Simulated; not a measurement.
# Na2Eu2As2S8, a composed functional: a self-consistent calculation at fixed positions

Program: an electronic-structure code (development build), plane waves with its own PAW datasets. The cell is a slab in vacuum. It was generated, and needn't be a real material.

## Input

Lengths are in Å, energies in eV and positions fractional. Keys for the starting density, mixing and convergence are left out.

```yaml
crystal:
  lattice:
    - [10.366426, 0.0, 0.0]
    - [-0.145589, -6.041597, 0.0]
    - [0.0, 0.0, 13.642609]
  atoms:
    - { symbol: Na, position: [0.761668, 0.375061, 0.037417] }
    - { symbol: Na, position: [0.267693, 0.493798, 0.319482] }
    - { symbol: Eu, position: [0.502705, 0.908565, 0.141681] }
    - { symbol: Eu, position: [0.004522, 0.871286, 0.157885] }
    - { symbol: As, position: [0.254825, 0.306724, 0.048766] }
    - { symbol: As, position: [0.764911, 0.529341, 0.282883] }
    - { symbol: S, position: [0.437091, 0.854684, 0.377628] }
    - { symbol: S, position: [0.58692, 0.42811, 0.210317] }
    - { symbol: S, position: [0.111529, 0.860334, 0.381855] }
    - { symbol: S, position: [0.945905, 0.413561, 0.221413] }
    - { symbol: S, position: [0.250974, 0.657918, 0.088955] }
    - { symbol: S, position: [0.759093, 0.877451, 0.013353] }
    - { symbol: S, position: [0.772639, 0.910484, 0.26229] }
    - { symbol: S, position: [0.257114, 0.172935, 0.206412] }
kpoints:
  mp_grid: { grid: [2, 3, 1], shift: [0.0, 0.0, 0.0] }
magnetization:
  spin_polarized: false
scf:
  occupations: { method: fermi_dirac }
  lower_state_search: "off"
hamiltonian:
  pseudopotentials: { kind: paw }
  xc: { exchange: { rpbe: 0.5, rpw86: 0.5 }, correlation: vwn5 }
basis:
  ecutwfc: 420
```

## Result

- Free energy: -38006.7523 eV per cell, -2714.7680 eV per atom (its zero depends on the PAW datasets)
- Energy extrapolated to zero smearing: -38006.2455 eV per cell
- Valence electrons: 130
- k-points at the start of the run: 4
- Spin: not polarised

Electrons near each atom are the smooth valence density's integral over a sphere (radii in Å: Na 1.40, Eu 1.40, As 1.40, S 1.32). The spheres may overlap, only waves up to 11 Å⁻¹ are summed, and the values aren't ionic charges.

| Atom | Electrons |
|---|---|
| Na 1 | 8.15 |
| Na 2 | 8.27 |
| Eu 3 | 14.54 |
| Eu 4 | 14.59 |
| As 5 | 14.00 |
| As 6 | 14.23 |
| S 7 | 4.93 |
| S 8 | 5.38 |
| S 9 | 4.93 |
| S 10 | 5.38 |
| S 11 | 5.39 |
| S 12 | 5.13 |
| S 13 | 5.25 |
| S 14 | 5.30 |

Long-wave Fourier components of the smooth valence density, as its integral over the cell times exp(-iG·r), in electrons:

| h k l | d, Å | Re | Im |
|---|---|---|---|
| 0 0 1 | 13.643 | 40.5 | -89.1 |
| 1 0 0 | 10.363 | 1.03 | -1.23 |
| 1 0 1 | 8.252 | 1.57 | -2.17 |
| 1 0 -1 | 8.252 | -2.43 | 1.34 |
| 0 0 2 | 6.821 | -19.0 | -28.9 |
| 0 1 0 | 6.042 | -4.70 | 11.1 |
| 1 0 2 | 5.698 | -6.93 | -11.7 |
| 1 0 -2 | 5.698 | -0.50 | -12.6 |
| 0 1 1 | 5.524 | 16.7 | -3.55 |
| 0 1 -1 | 5.524 | -8.70 | -12.6 |
| 1 -1 0 | 5.275 | 6.91 | -6.76 |
| 2 0 0 | 5.182 | -22.6 | 4.61 |
| 1 1 0 | 5.166 | -11.7 | -2.44 |
| 1 -1 1 | 4.920 | -2.52 | -0.51 |

A later search on this cell and these settings reached a state 1.4 meV per atom lower, so the state above isn't the ground state.
